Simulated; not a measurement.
# S4GeHgCu2, r2SCAN: a self-consistent calculation at fixed positions

Program: an electronic-structure code (development build), plane waves with its own PAW datasets. The cell is strained, with displaced atoms. It was generated, and needn't be a real material.

## Input

Lengths are in Å, energies in eV and positions fractional. Keys for the starting density, mixing and convergence are left out.

```yaml
crystal:
  lattice:
    - [-0.102731, 5.454094, -0.126339]
    - [5.322542, -0.102731, 0.032276]
    - [2.578901, 2.797044, -5.309004]
  atoms:
    - { symbol: S, position: [0.40254, 0.394045, 0.743614] }
    - { symbol: S, position: [0.586187, 0.143117, 0.259075] }
    - { symbol: S, position: [0.888595, 0.879898, 0.714887] }
    - { symbol: S, position: [0.120367, 0.599775, 0.269746] }
    - { symbol: Ge, position: [0.496095, 0.52043, 0.996542] }
    - { symbol: Hg, position: [0.015152, 0.983951, 0.002491] }
    - { symbol: Cu, position: [0.748938, 0.222627, 0.507483] }
    - { symbol: Cu, position: [0.243458, 0.749675, 0.512923] }
kpoints:
  mp_grid: { grid: [4, 4, 4], shift: [0.5, 0.5, 0.0] }
magnetization:
  spin_polarized: true
scf:
  occupations: { method: fermi_dirac }
hamiltonian:
  pseudopotentials: { kind: paw }
  xc: r2scan
basis:
  ecutwfc: 500
```

## Result

- Free energy: -35019.0127 eV per cell, -4377.3766 eV per atom (its zero depends on the PAW datasets)
- Energy extrapolated to zero smearing: -35019.0120 eV per cell
- Valence electrons: 96
- k-points at the start of the run: 32
- Spin: collinear, with every site's spin moment under 0.01 μB

Electrons near each atom are the smooth valence density's integral over a sphere (radii in Å: S 1.32, Ge 1.40, Hg 1.40, Cu 1.40). The spheres may overlap, only waves up to 11 Å⁻¹ are summed, and the values aren't ionic charges.

| Atom | Electrons |
|---|---|
| S 1 | 5.52 |
| S 2 | 5.46 |
| S 3 | 5.61 |
| S 4 | 5.54 |
| Ge 5 | 13.26 |
| Hg 6 | 18.77 |
| Cu 7 | 18.88 |
| Cu 8 | 18.95 |

Long-wave Fourier components of the smooth valence density, as the integral over the cell of the density times exp(-iG·r), in electrons:

| h k l | d, Å | Re | Im |
|---|---|---|---|
| 0 0 1 | 5.258 | -7.56 | 2.11 |
| 1 0 1 | 4.930 | 2.88 | -2.35 |
| 0 1 0 | 4.767 | 6.46 | 2.78 |
| 1 0 0 | 4.748 | 4.34 | -2.23 |
| 0 1 1 | 4.726 | -0.19 | 2.31 |
| 1 -1 0 | 3.880 | -6.47 | -0.44 |
| 1 1 1 | 3.736 | -6.41 | -1.49 |
| 1 -1 1 | 3.184 | 51.5 | 6.47 |
| 1 1 2 | 3.080 | 51.9 | -12.1 |
| 1 -1 -1 | 3.063 | 51.4 | -11.5 |
| 1 1 0 | 3.011 | 51.3 | 12.6 |
| 1 0 2 | 3.011 | 4.03 | -2.28 |
| 0 1 -1 | 2.941 | 1.43 | 1.90 |
| 0 1 2 | 2.913 | 7.49 | 1.08 |

This state isn't known to be the ground state.
